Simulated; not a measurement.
# K3InF6, r2SCAN: a self-consistent calculation at fixed positions

Program: an electronic-structure code (development build), plane waves with its own PAW datasets. The cell is a known structure type with other elements put in, at an estimated volume. It was generated, and needn't be a real material.

## Input

Lengths are in Å, energies in eV and positions fractional. Keys for the starting density, mixing and convergence are left out.

```yaml
crystal:
  lattice:
    - [0.0, 4.377742, 4.377742]
    - [4.377742, 0.0, 4.377742]
    - [4.377742, 4.377742, 0.0]
  atoms:
    - { symbol: K, position: [0.25, 0.25, 0.25] }
    - { symbol: K, position: [0.75, 0.75, 0.75] }
    - { symbol: K, position: [0.0, 0.0, 0.0] }
    - { symbol: In, position: [0.5, 0.5, 0.5] }
    - { symbol: F, position: [0.7098, 0.2902, 0.2902] }
    - { symbol: F, position: [0.2902, 0.7098, 0.2902] }
    - { symbol: F, position: [0.2902, 0.7098, 0.7098] }
    - { symbol: F, position: [0.7098, 0.2902, 0.7098] }
    - { symbol: F, position: [0.2902, 0.2902, 0.7098] }
    - { symbol: F, position: [0.7098, 0.7098, 0.2902] }
kpoints:
  mp_grid: { grid: [4, 4, 4], shift: [0.0, 0.0, 0.0] }
magnetization:
  spin_polarized: false
scf:
  occupations: { method: fermi_dirac }
  lower_state_search: "off"
hamiltonian:
  pseudopotentials: { kind: paw }
  xc: r2scan
basis:
  ecutwfc: 500
```

## Result

- Free energy: -15105.9045 eV per cell, -1510.5905 eV per atom (its zero depends on the PAW datasets)
- Energy extrapolated to zero smearing: -15105.9045 eV per cell
- Valence electrons: 82
- k-points at the start of the run: 8
- Spin: not polarised

Electrons near each atom are the smooth valence density's integral over a sphere (radii in Å: K 1.40, In 1.40, F 0.96). The spheres may overlap, only waves up to 11 Å⁻¹ are summed, and the values aren't ionic charges.

| Atom | Electrons |
|---|---|
| K 1 | 7.78 |
| K 2 | 7.78 |
| K 3 | 7.92 |
| In 4 | 13.82 |
| F 5 | 6.85 |
| F 6 | 6.85 |
| F 7 | 6.85 |
| F 8 | 6.85 |
| F 9 | 6.85 |
| F 10 | 6.85 |

Long-wave Fourier components of the smooth valence density, as the integral over the cell of the density times exp(-iG·r), in electrons:

| h k l | d, Å | Re | Im |
|---|---|---|---|
| 0 0 1 | 5.055 | -13.0 | 0.00 |
| 0 1 0 | 5.055 | -13.0 | 0.00 |
| 1 0 0 | 5.055 | -13.0 | 0.00 |
| 1 1 1 | 5.055 | -13.0 | 0.00 |
| 0 1 1 | 4.378 | 17.6 | 0.00 |
| 1 0 1 | 4.378 | 17.6 | 0.00 |
| 1 1 0 | 4.378 | 17.6 | 0.00 |
| 0 1 -1 | 3.095 | 14.8 | 0.00 |
| 1 0 -1 | 3.095 | 14.8 | 0.00 |
| 1 1 2 | 3.095 | 14.8 | 0.00 |
| 1 2 1 | 3.095 | 14.8 | 0.00 |
| 1 -1 0 | 3.095 | 14.8 | 0.00 |
| 2 1 1 | 3.095 | 14.8 | 0.00 |
| 0 1 2 | 2.640 | -0.37 | 0.00 |

This state isn't known to be the ground state.
